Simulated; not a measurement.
# S2CrCo, PBE: a self-consistent calculation at fixed positions

Program: an electronic-structure code (development build), plane waves with its own PAW datasets. The cell is a known structure type with other elements put in, at an estimated volume. It was generated, and needn't be a real material.

## Input

Lengths are in Å, energies in eV and positions fractional. Keys for the starting density, mixing and convergence are left out.

```yaml
crystal:
  lattice:
    - [1.714059, 2.968837, 0.0]
    - [-1.714059, 2.968837, 0.0]
    - [-1.714059, 0.989609, 6.174932]
  atoms:
    - { symbol: S, position: [0.26, 0.48, 0.78] }
    - { symbol: Cr, position: [0.86, 0.28, 0.58], spin: 3, spin_axis: [-0.01283, 0.5238, 0.85175] }
    - { symbol: S, position: [0.13, 0.74, 0.39] }
    - { symbol: Co, position: [0.0, 0.0, 0.0], spin: 3, spin_axis: [0.46004, 0.2508, -0.85174] }
kpoints:
  mp_grid: { grid: [6, 6, 3], shift: [0.0, 0.0, 0.0] }
magnetization:
  noncollinear: true
  spin_orbit: false
scf:
  occupations: { method: fermi_dirac, width: 0.0107 }
hamiltonian:
  pseudopotentials: { kind: paw }
  xc: pbe
basis:
  ecutwfc: 420
```

## Result

- Free energy: -10308.4444 eV per cell, -2577.1111 eV per atom (its zero depends on the PAW datasets)
- Energy extrapolated to zero smearing: -10308.4443 eV per cell
- Valence electrons: 43
- k-points at the start of the run: 34
- Spin: spinor wavefunctions
- Total spin moment of the cell: about (0.2, 0.0, -0.7) μB

Electrons near each atom are the smooth valence density's integral over a sphere (radii in Å: S 1.32, Cr 1.40, Co 1.39). The spheres may overlap, only waves up to 11 Å⁻¹ are summed, and the values aren't ionic charges. The spin moments are the program's own, under a smooth weight round each atom that overlaps its neighbours', so an atom can show some of a neighbour's spin and they needn't add up to the total.

| Atom | Electrons | Spin moment (x, y, z), μB |
|---|---|---|
| S 1 | 5.72 | 0.01, 0.00, -0.04 |
| Cr 2 | 13.98 | -0.31, 0.02, 0.86 |
| S 3 | 5.61 | 0.01, 0.00, -0.02 |
| Co 4 | 16.44 | 0.53, -0.04, -1.48 |

Long-wave Fourier components of the smooth valence density, as its integral over the cell times exp(-iG·r), in electrons:

| h k l | d, Å | Re | Im |
|---|---|---|---|
| 0 0 1 | 6.175 | 1.81 | 7.68 |
| 0 0 2 | 3.087 | 15.8 | -4.35 |
| 0 1 1 | 2.931 | 19.9 | 2.86 |
| 1 1 0 | 2.931 | 19.9 | -2.86 |
| 1 0 0 | 2.931 | 19.9 | 2.86 |
| 1 1 1 | 2.827 | 8.03 | 6.85 |
| 0 1 0 | 2.827 | 8.03 | -6.85 |
| 1 0 -1 | 2.827 | 8.03 | -6.85 |
| 0 1 2 | 2.499 | 3.64 | -3.19 |
| 1 1 -1 | 2.499 | 3.64 | 3.19 |
| 1 0 1 | 2.499 | 3.64 | -3.19 |
| 0 1 -1 | 2.317 | 7.12 | 7.43 |
| 1 1 2 | 2.317 | 7.12 | -7.43 |
| 1 0 -2 | 2.317 | 7.12 | 7.43 |

This state isn't known to be the ground state.
